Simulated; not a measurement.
# ClLuO4Bi2, r2SCAN: a self-consistent calculation at fixed positions

Program: an electronic-structure code (development build), plane waves with its own PAW datasets. The cell is a known structure type with other elements put in, at an estimated volume, with no exact symmetry. It was generated, and needn't be a real material.

## Input

Lengths are in Å, energies in eV and positions fractional. Keys for the starting density, mixing and convergence are left out.

```yaml
crystal:
  lattice:
    - [3.64008349, 0.06076085, -0.00968782]
    - [0.06076085, 3.72767866, -0.00382222]
    - [-0.02243967, -0.0088529, 8.7852886]
  atoms:
    - { symbol: Cl, position: [0.032249, 0.040016, 0.488297] }
    - { symbol: Lu, position: [0.994574, 0.04427, 0.998629] }
    - { symbol: O, position: [0.453272, 0.027575, 0.854773] }
    - { symbol: O, position: [0.978836, 0.491117, 0.852619] }
    - { symbol: O, position: [0.5657, 0.997699, 0.16121] }
    - { symbol: O, position: [0.995061, 0.515467, 0.148858] }
    - { symbol: Bi, position: [0.487093, 0.450417, 0.71787] }
    - { symbol: Bi, position: [0.482263, 0.509173, 0.285027] }
kpoints:
  mp_grid: { grid: [5, 5, 2], shift: [0.0, 0.5, 0.5] }
magnetization:
  spin_polarized: false
scf:
  occupations: { method: fermi_dirac }
  lower_state_search: "off"
hamiltonian:
  pseudopotentials: { kind: paw }
  xc: r2scan
basis:
  ecutwfc: 500
```

## Result

- Free energy: -42929.3398 eV per cell, -5366.1675 eV per atom (its zero depends on the PAW datasets)
- Energy extrapolated to zero smearing: -42929.3398 eV per cell
- Valence electrons: 86
- k-points at the start of the run: 25
- Spin: not polarised

Electrons near each atom are the smooth valence density's integral over a sphere (radii in Å: Cl 1.28, Lu 1.40, O 0.95, Bi 1.40). The spheres may overlap, only waves up to 11 Å⁻¹ are summed, and the values aren't ionic charges.

| Atom | Electrons |
|---|---|
| Cl 1 | 6.27 |
| Lu 2 | 23.29 |
| O 3 | 5.86 |
| O 4 | 5.83 |
| O 5 | 5.81 |
| O 6 | 5.81 |
| Bi 7 | 12.93 |
| Bi 8 | 12.87 |

Long-wave Fourier components of the smooth valence density, as its integral over the cell times exp(-iG·r), in electrons:

| h k l | d, Å | Re | Im |
|---|---|---|---|
| 0 0 1 | 8.785 | 25.1 | -0.63 |
| 0 0 2 | 4.393 | -0.55 | 1.86 |
| 0 1 0 | 3.726 | 4.32 | -9.32 |
| 1 0 0 | 3.639 | 5.40 | -0.65 |
| 0 1 -1 | 3.433 | 12.9 | -3.87 |
| 0 1 1 | 3.428 | 21.7 | -4.10 |
| 1 0 -1 | 3.368 | 16.7 | 2.60 |
| 1 0 1 | 3.356 | 20.8 | 2.31 |
| 0 0 3 | 2.928 | 5.74 | 0.88 |
| 0 1 -2 | 2.844 | 31.2 | -4.18 |
| 0 1 2 | 2.839 | 32.4 | -3.05 |
| 1 0 -2 | 2.809 | 30.7 | 0.51 |
| 1 0 2 | 2.795 | 35.6 | 0.57 |
| 1 1 0 | 2.647 | 14.9 | -1.58 |

This state isn't known to be the ground state.
